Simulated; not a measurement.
# Cu2TmGe2, PBE +U: a self-consistent calculation at fixed positions

Program: an electronic-structure code (development build), plane waves with its own PAW datasets. The cell is strained, with displaced atoms. It was generated, and needn't be a real material.

## Input

Lengths are in Å, energies in eV and positions fractional. Keys for the starting density, mixing and convergence are left out.

```yaml
crystal:
  lattice:
    - [0.011181, 4.115168, 0.032772]
    - [4.047883, 0.011181, 0.003957]
    - [2.024413, 2.020775, -5.253066]
  atoms:
    - { symbol: Cu, position: [0.37263, 0.437331, 0.247033], spin: 1.0 }
    - { symbol: Cu, position: [0.647081, 0.617413, 0.73358], spin: 1.0 }
    - { symbol: Tm, position: [0.980057, 0.977476, 0.992924], spin: 2.0 }
    - { symbol: Ge, position: [0.714806, 0.249529, 0.52157] }
    - { symbol: Ge, position: [0.230062, 0.777295, 0.499254] }
kpoints:
  mp_grid: { grid: [5, 5, 4], shift: [0.0, 0.5, 0.0] }
magnetization:
  spin_polarized: true
scf:
  occupations: { method: fermi_dirac }
hamiltonian:
  pseudopotentials: { kind: paw }
  xc: pbe
  hubbard:
    projectors: all-electron-ortho-atomic
    sites:
      - { species: Cu, l: d, u_eff: 2.77 }
      - { species: Tm, l: f, u_eff: 4.56 }
basis:
  ecutwfc: 420
```

## Result

- Free energy: -34751.4571 eV per cell, -6950.2914 eV per atom (its zero depends on the PAW datasets)
- Energy extrapolated to zero smearing: -34751.4058 eV per cell
- Valence electrons: 89
- k-points at the start of the run: 51
- Spin: collinear
- Total spin moment of the cell: about 1.1 μB

Electrons near each atom are the smooth valence density's integral over a sphere (radii in Å: Cu 1.40, Tm 1.40, Ge 1.40). The spheres may overlap, only waves up to 11 Å⁻¹ are summed, and the values aren't ionic charges. The spin moments are the program's own, from other spheres that don't overlap.

| Atom | Electrons | Spin moment, μB |
|---|---|---|
| Cu 1 | 18.76 | 0.00 |
| Cu 2 | 18.96 | 0.00 |
| Tm 3 | 20.88 | 1.10 |
| Ge 4 | 13.16 | 0.00 |
| Ge 5 | 13.12 | 0.00 |

Long-wave Fourier components of the smooth valence density, as the integral over the cell of the density times exp(-iG·r), in electrons:

| h k l | d, Å | Re | Im |
|---|---|---|---|
| 0 0 1 | 5.271 | -5.77 | 2.38 |
| 1 0 0 | 3.854 | -4.16 | 3.35 |
| 1 0 1 | 3.812 | -6.35 | 3.00 |
| 0 1 0 | 3.781 | -7.12 | 6.97 |
| 0 1 1 | 3.776 | 1.21 | 5.12 |
| 1 1 1 | 2.893 | 23.6 | -0.55 |
| 1 -1 0 | 2.878 | 24.3 | -2.08 |
| 1 0 -1 | 2.693 | 38.5 | -1.00 |
| 0 1 -1 | 2.656 | 27.1 | -2.16 |
| 1 0 2 | 2.651 | 35.5 | 4.36 |
| 0 1 2 | 2.651 | 37.7 | 2.34 |
| 0 0 2 | 2.635 | 4.98 | -4.31 |
| 1 1 0 | 2.550 | 34.8 | 4.42 |
| 1 -1 -1 | 2.536 | 21.8 | 4.22 |

This state isn't known to be the ground state. An open f shell has many self-consistent states, and a run often ends in a higher one.
